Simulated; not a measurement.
# Sr2H2Br2KO3Ta, a composed functional: a self-consistent calculation at fixed positions

Program: an electronic-structure code (development build), plane waves with its own PAW datasets. The cell is a stack of two films. It was generated, and needn't be a real material.

## Input

Lengths are in Å, energies in eV and positions fractional. Keys for the starting density, mixing and convergence are left out.

```yaml
crystal:
  lattice:
    - [4.084422, 0.013361, 0.017177]
    - [0.020961, 6.38624, 0.157684]
    - [0.033103, 0.193713, 8.189505]
  atoms:
    - { symbol: Sr, position: [0.885797, 0.251132, 0.443063] }
    - { symbol: Sr, position: [0.450077, 0.924942, 0.161746] }
    - { symbol: H, position: [0.446744, 0.068958, 0.476066] }
    - { symbol: H, position: [0.947783, 0.055749, 0.139396] }
    - { symbol: Br, position: [0.909806, 0.782829, 0.475093] }
    - { symbol: Br, position: [0.375703, 0.400022, 0.154774] }
    - { symbol: K, position: [0.494934, 0.531059, 0.709125] }
    - { symbol: O, position: [0.480062, 0.038249, 0.712741] }
    - { symbol: O, position: [0.037273, 0.255025, 0.873333] }
    - { symbol: O, position: [0.007748, 0.815078, 0.877689] }
    - { symbol: Ta, position: [0.971426, 0.063336, 0.730755] }
kpoints:
  mp_grid: { grid: [5, 3, 3], shift: [0.5, 0.5, 0.0] }
magnetization:
  spin_polarized: false
scf:
  occupations: { method: fermi_dirac }
  lower_state_search: "off"
hamiltonian:
  pseudopotentials: { kind: paw }
  xc: { exchange: r2scan, correlation: pbesol }
basis:
  ecutwfc: 500
```

## Result

- Free energy: -25973.7643 eV per cell, -2361.2513 eV per atom (its zero depends on the PAW datasets)
- Energy extrapolated to zero smearing: -25973.7642 eV per cell
- Valence electrons: 76
- k-points at the start of the run: 23
- Spin: not polarised

Electrons near each atom are the smooth valence density's integral over a sphere (radii in Å: Sr 1.40, H 0.66, Br 1.40, K 1.40, O 0.95, Ta 1.40). The spheres may overlap, only waves up to 11 Å⁻¹ are summed, and the values aren't ionic charges.

| Atom | Electrons |
|---|---|
| Sr 1 | 8.16 |
| Sr 2 | 8.01 |
| H 3 | 0.67 |
| H 4 | 0.69 |
| Br 5 | 6.23 |
| Br 6 | 6.14 |
| K 7 | 7.84 |
| O 8 | 5.74 |
| O 9 | 5.75 |
| O 10 | 5.60 |
| Ta 11 | 12.03 |

Long-wave Fourier components of the smooth valence density, as its integral over the cell times exp(-iG·r), in electrons:

| h k l | d, Å | Re | Im |
|---|---|---|---|
| 0 0 1 | 8.182 | -2.81 | 15.6 |
| 0 1 0 | 6.381 | 15.6 | -7.39 |
| 0 1 1 | 5.154 | 2.61 | 8.00 |
| 0 1 -1 | 4.918 | -1.71 | -3.96 |
| 0 0 2 | 4.091 | -13.4 | -1.81 |
| 1 0 0 | 4.084 | 6.61 | 0.61 |
| 1 0 1 | 3.666 | -2.92 | 0.00 |
| 1 0 -1 | 3.643 | 0.31 | -16.8 |
| 0 1 2 | 3.522 | -3.62 | 0.82 |
| 1 1 0 | 3.450 | 7.86 | -2.97 |
| 1 -1 0 | 3.430 | 7.17 | 6.42 |
| 0 1 -2 | 3.371 | -7.92 | 3.13 |
| 1 1 1 | 3.217 | -1.47 | 9.32 |
| 0 2 0 | 3.190 | 3.13 | 1.75 |

This state isn't known to be the ground state.
